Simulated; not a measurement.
# Fe2Nb2O8, PBE +U: a self-consistent calculation at fixed positions

Program: an electronic-structure code (development build), plane waves with its own PAW datasets. The cell matches entry 2002235 of the Crystallography Open Database, at 1.025 times its volume per atom.

## Input

Lengths are in Å, energies in eV and positions fractional. Keys for the starting density, mixing and convergence are left out.

```yaml
crystal:
  lattice:
    - [5.03280913, 0.0, 0.0]
    - [0.0, 5.6528367, 0.0]
    - [-0.00489973, 0.0, 4.67490704]
  atoms:
    - { symbol: Fe, position: [0.25, 0.6687, 0.5] }
    - { symbol: Fe, position: [0.75, 0.3313, 0.5] }
    - { symbol: Nb, position: [0.25, 0.1824, 0.0] }
    - { symbol: Nb, position: [0.75, 0.8176, 0.0] }
    - { symbol: O, position: [0.919, 0.116, 0.767] }
    - { symbol: O, position: [0.581, 0.116, 0.233] }
    - { symbol: O, position: [0.081, 0.884, 0.233] }
    - { symbol: O, position: [0.419, 0.884, 0.767] }
    - { symbol: O, position: [0.418, 0.384, 0.738] }
    - { symbol: O, position: [0.082, 0.384, 0.262] }
    - { symbol: O, position: [0.582, 0.616, 0.262] }
    - { symbol: O, position: [0.918, 0.616, 0.738] }
kpoints:
  mp_grid: { grid: [4, 3, 4], shift: [0.0, 0.0, 0.0] }
magnetization:
  spin_polarized: true
scf:
  occupations: { method: fermi_dirac }
hamiltonian:
  pseudopotentials: { kind: paw }
  xc: pbe
  hubbard:
    projectors: atomic
    sites: [{ species: Fe, l: d, u: 7.54, j: 0.49 }]
total_charge: 1
basis:
  ecutwfc: 420
```

## Result

- Free energy: -22613.1467 eV per cell, -1884.4289 eV per atom (its zero depends on the PAW datasets)
- Energy extrapolated to zero smearing: -22613.0657 eV per cell
- Valence electrons: 105
- k-points at the start of the run: 26 (the crystal's symmetry wasn't imposed)
- Spin: collinear
- Total spin moment of the cell: about 9.1 μB

Electrons near each atom are the smooth valence density's integral over a sphere (radii in Å: Fe 1.40, Nb 1.40, O 0.95). The spheres may overlap, only waves up to 11 Å⁻¹ are summed, and the values aren't ionic charges. The spin moments are the program's own, from other spheres that don't overlap.

| Atom | Electrons | Spin moment, μB |
|---|---|---|
| Fe 1 | 15.55 | 3.88 |
| Fe 2 | 15.55 | 3.88 |
| Nb 3 | 11.89 | 0.06 |
| Nb 4 | 11.89 | 0.06 |
| O 5 | 5.70 | -0.02 |
| O 6 | 5.70 | -0.02 |
| O 7 | 5.70 | -0.02 |
| O 8 | 5.70 | -0.02 |
| O 9 | 5.73 | 0.05 |
| O 10 | 5.73 | 0.05 |
| O 11 | 5.73 | 0.05 |
| O 12 | 5.73 | 0.05 |

Long-wave Fourier components of the smooth valence density, as its integral over the cell times exp(-iG·r), in electrons:

| h k l | d, Å | Re | Im |
|---|---|---|---|
| 0 1 0 | 5.653 | -5.18 | 0.00 |
| 0 0 1 | 4.675 | -7.23 | 0.00 |
| 1 1 0 | 3.759 | 6.64 | 0.00 |
| 1 -1 0 | 3.759 | -6.64 | 0.00 |
| 0 1 1 | 3.603 | 20.8 | 0.00 |
| 0 1 -1 | 3.603 | 20.8 | 0.00 |
| 1 1 -1 | 2.930 | -29.6 | 0.00 |
| 1 -1 -1 | 2.930 | 29.6 | 0.00 |
| 1 1 1 | 2.928 | -29.6 | 0.00 |
| 1 -1 1 | 2.928 | 29.6 | 0.00 |
| 0 2 0 | 2.826 | -15.5 | 0.00 |
| 2 0 0 | 2.516 | -14.4 | 0.00 |
| 1 2 0 | 2.464 | -9.69 | 0.00 |
| 1 -2 0 | 2.464 | 9.69 | 0.00 |

This state isn't known to be the ground state.
